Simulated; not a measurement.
# Rb3F6Tl, a composed functional: a self-consistent calculation at fixed positions

Program: an electronic-structure code (development build), plane waves with its own PAW datasets. The cell is strained, with displaced atoms. It was generated, and needn't be a real material.

## Input

Lengths are in Å, energies in eV and positions fractional. Keys for the starting density, mixing and convergence are left out.

```yaml
crystal:
  lattice:
    - [-0.036281, 6.544636, -0.066403]
    - [6.599813, -0.036281, 0.033993]
    - [3.257221, 3.302124, -4.768105]
  atoms:
    - { symbol: Rb, position: [0.476232, 0.501647, 0.024575] }
    - { symbol: F, position: [0.18201, 0.173544, 0.613203] }
    - { symbol: F, position: [0.783915, 0.800349, 0.40721] }
    - { symbol: Rb, position: [0.75272, 0.243053, 0.483885] }
    - { symbol: Rb, position: [0.25756, 0.686097, 0.543517] }
    - { symbol: F, position: [0.011597, 0.312853, 0.997897] }
    - { symbol: F, position: [0.320009, 0.996733, 0.947935] }
    - { symbol: F, position: [0.968892, 0.687959, 0.022239] }
    - { symbol: F, position: [0.69769, 0.990405, 0.011742] }
    - { symbol: Tl, position: [0.006033, 0.016978, 0.985144] }
kpoints:
  mp_grid: { grid: [4, 4, 4], shift: [0.5, 0.0, 0.5] }
magnetization:
  spin_polarized: false
scf:
  occupations: { method: cold, width: 0.1008 }
  lower_state_search: "off"
hamiltonian:
  pseudopotentials: { kind: paw }
  xc: { exchange: { pbe: 0.69, slater: 0.31 }, correlation: vwn5 }
basis:
  ecutwfc: 420
```

## Result

- Free energy: -26084.4040 eV per cell, -2608.4404 eV per atom (its zero depends on the PAW datasets)
- Energy extrapolated to zero smearing: -26084.4040 eV per cell
- Valence electrons: 82
- k-points at the start of the run: 32
- Spin: not polarised

Electrons near each atom are the smooth valence density's integral over a sphere (radii in Å: Rb 1.40, F 0.96, Tl 1.40). The spheres may overlap, only waves up to 11 Å⁻¹ are summed, and the values aren't ionic charges.

| Atom | Electrons |
|---|---|
| Rb 1 | 7.43 |
| F 2 | 6.88 |
| F 3 | 6.74 |
| Rb 4 | 7.50 |
| Rb 5 | 7.50 |
| F 6 | 6.79 |
| F 7 | 6.77 |
| F 8 | 6.75 |
| F 9 | 6.78 |
| Tl 10 | 12.57 |

Long-wave Fourier components of the smooth valence density, as its integral over the cell times exp(-iG·r), in electrons:

| h k l | d, Å | Re | Im |
|---|---|---|---|
| 0 1 0 | 5.446 | 14.5 | -0.49 |
| 1 0 1 | 5.441 | 21.4 | 0.20 |
| 0 1 1 | 5.395 | 15.6 | 3.48 |
| 1 0 0 | 5.339 | 15.7 | 0.25 |
| 0 0 1 | 4.751 | 18.8 | 2.40 |
| 1 -1 0 | 4.672 | 8.67 | 5.27 |
| 1 1 1 | 4.621 | 7.72 | -0.50 |
| 1 -1 1 | 3.368 | 6.08 | -1.47 |
| 1 1 2 | 3.325 | 7.35 | -0.63 |
| 1 1 0 | 3.301 | 2.05 | -0.60 |
| 0 2 1 | 3.300 | 34.7 | 5.62 |
| 1 -1 -1 | 3.296 | 3.20 | -0.10 |
| 2 0 1 | 3.272 | 34.2 | 1.67 |
| 1 0 2 | 2.874 | 1.78 | 1.73 |

This state isn't known to be the ground state.
